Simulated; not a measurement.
# TiCl2, HSE06: a self-consistent calculation at fixed positions

Program: an electronic-structure code (development build), plane waves with its own PAW datasets. The cell is strained, with displaced atoms. It was generated, and needn't be a real material.

## Input

Lengths are in Å, energies in eV and positions fractional. Keys for the starting density, mixing and convergence are left out.

```yaml
crystal:
  lattice:
    - [3.546886, -0.007189, -0.021062]
    - [-1.779669, 3.004914, 0.005171]
    - [-0.034749, -0.010211, 5.772006]
  atoms:
    - { symbol: Ti, position: [0.04743, 0.977028, 0.935497] }
    - { symbol: Cl, position: [0.363234, 0.660092, 0.291144] }
    - { symbol: Cl, position: [0.601685, 0.297947, 0.751078] }
kpoints:
  mp_grid: { grid: [4, 4, 2], shift: [0, 0, 0] }
magnetization:
  spin_polarized: false
scf:
  occupations: { method: fermi_dirac, width: 0.1216 }
hamiltonian:
  pseudopotentials: { kind: paw }
  xc: hse06
basis:
  ecutwfc: 420
```

## Result

The hybrid ran on the mesh above. Its free energy and density were then corrected to a 6×6×3 mesh, by adding the change that a PBE run showed between the two meshes.

- Free energy: -4661.4462 eV per cell, -1553.8154 eV per atom (its zero depends on the PAW datasets)
- Valence electrons: 26
- k-points at the start of the run: 20
- Spin: not polarised

Electrons near each atom are the smooth valence density's integral over a sphere (radii in Å: Ti 1.40, Cl 1.28). The spheres may overlap, only waves up to 11 Å⁻¹ are summed, and the values aren't ionic charges.

| Atom | Electrons |
|---|---|
| Ti 1 | 11.15 |
| Cl 2 | 6.19 |
| Cl 3 | 6.57 |

Long-wave Fourier components of the smooth valence density, as its integral over the cell times exp(-iG·r), in electrons:

| h k l | d, Å | Re | Im |
|---|---|---|---|
| 0 0 1 | 5.772 | 7.82 | 4.05 |
| 1 -1 0 | 3.059 | 4.39 | -3.05 |
| 1 0 0 | 3.048 | 1.79 | -2.82 |
| 0 1 0 | 3.001 | 4.18 | 0.67 |
| 0 0 2 | 2.886 | -1.39 | 7.06 |
| 1 -1 -1 | 2.712 | -0.99 | -5.71 |
| 1 0 -1 | 2.709 | 9.43 | -3.30 |
| 1 -1 1 | 2.693 | 12.3 | -1.09 |
| 1 0 1 | 2.682 | 3.16 | 0.74 |
| 0 1 -1 | 2.667 | 1.49 | -3.01 |
| 0 1 1 | 2.659 | 11.0 | 3.42 |
| 1 0 -2 | 2.108 | 4.09 | -4.06 |
| 1 -1 -2 | 2.108 | 3.23 | -4.57 |
| 1 -1 2 | 2.090 | 5.03 | 1.86 |

This state isn't known to be the ground state.
